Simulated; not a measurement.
# Cd2F2Se6, PBE: a self-consistent calculation at fixed positions

Program: an electronic-structure code (development build), plane waves with its own PAW datasets. The cell is a known structure type with other elements put in, at an estimated volume. It was generated, and needn't be a real material.

## Input

Lengths are in Å, energies in eV and positions fractional. Keys for the starting density, mixing and convergence are left out.

```yaml
crystal:
  lattice:
    - [3.173536, 5.496723, 0.0]
    - [-3.173536, 5.496723, 0.0]
    - [-3.173536, 1.832238, 6.625133]
  atoms:
    - { symbol: Cd, position: [0.3291, 0.3418, 0.9873] }
    - { symbol: Cd, position: [0.67128, 0.65744, 0.01394] }
    - { symbol: F, position: [0.0567, 0.8866, 0.17] }
    - { symbol: F, position: [0.9424, 0.1152, 0.8271] }
    - { symbol: Se, position: [0.7651, 0.1362, 0.2603] }
    - { symbol: Se, position: [0.0987, 0.5048, 0.2603] }
    - { symbol: Se, position: [0.3965, 0.8384, 0.2603] }
    - { symbol: Se, position: [0.2303, 0.8648, 0.7413] }
    - { symbol: Se, position: [0.9049, 0.489, 0.7413] }
    - { symbol: Se, position: [0.6061, 0.1636, 0.7413] }
kpoints:
  mp_grid: { grid: [4, 4, 3], shift: [0.0, 0.5, 0.0] }
magnetization:
  spin_polarized: false
scf:
  occupations: { method: fermi_dirac }
  lower_state_search: "off"
hamiltonian:
  pseudopotentials: { kind: paw }
  xc: pbe
basis:
  ecutwfc: 420
```

## Result

- Free energy: -50932.7352 eV per cell, -5093.2735 eV per atom (its zero depends on the PAW datasets)
- Energy extrapolated to zero smearing: -50932.5929 eV per cell
- Valence electrons: 150
- k-points at the start of the run: 24
- Spin: not polarised

Electrons near each atom are the smooth valence density's integral over a sphere (radii in Å: Cd 1.40, F 0.96, Se 1.40). The spheres may overlap, only waves up to 11 Å⁻¹ are summed, and the values aren't ionic charges.

| Atom | Electrons |
|---|---|
| Cd 1 | 18.72 |
| Cd 2 | 18.70 |
| F 3 | 6.65 |
| F 4 | 6.66 |
| Se 5 | 14.77 |
| Se 6 | 14.77 |
| Se 7 | 14.78 |
| Se 8 | 14.80 |
| Se 9 | 14.80 |
| Se 10 | 14.80 |

Long-wave Fourier components of the smooth valence density, as its integral over the cell times exp(-iG·r), in electrons:

| h k l | d, Å | Re | Im |
|---|---|---|---|
| 0 0 1 | 6.625 | 37.1 | -0.06 |
| 0 1 1 | 5.298 | -0.74 | 0.03 |
| 1 0 0 | 5.298 | -0.75 | 0.02 |
| 1 1 0 | 5.298 | -0.75 | -0.01 |
| 0 1 0 | 4.810 | -4.16 | -0.76 |
| 1 0 -1 | 4.810 | -4.16 | -0.77 |
| 1 1 1 | 4.810 | -4.17 | 0.77 |
| 1 1 -1 | 3.686 | -15.3 | -0.72 |
| 0 1 2 | 3.686 | -15.3 | 0.72 |
| 1 0 1 | 3.686 | -15.3 | 0.72 |
| 0 0 2 | 3.313 | -45.8 | 0.34 |
| 0 1 -1 | 3.221 | -23.2 | 0.00 |
| 1 0 -2 | 3.221 | -23.2 | -0.01 |
| 1 1 2 | 3.221 | -23.2 | 0.01 |

This state isn't known to be the ground state.
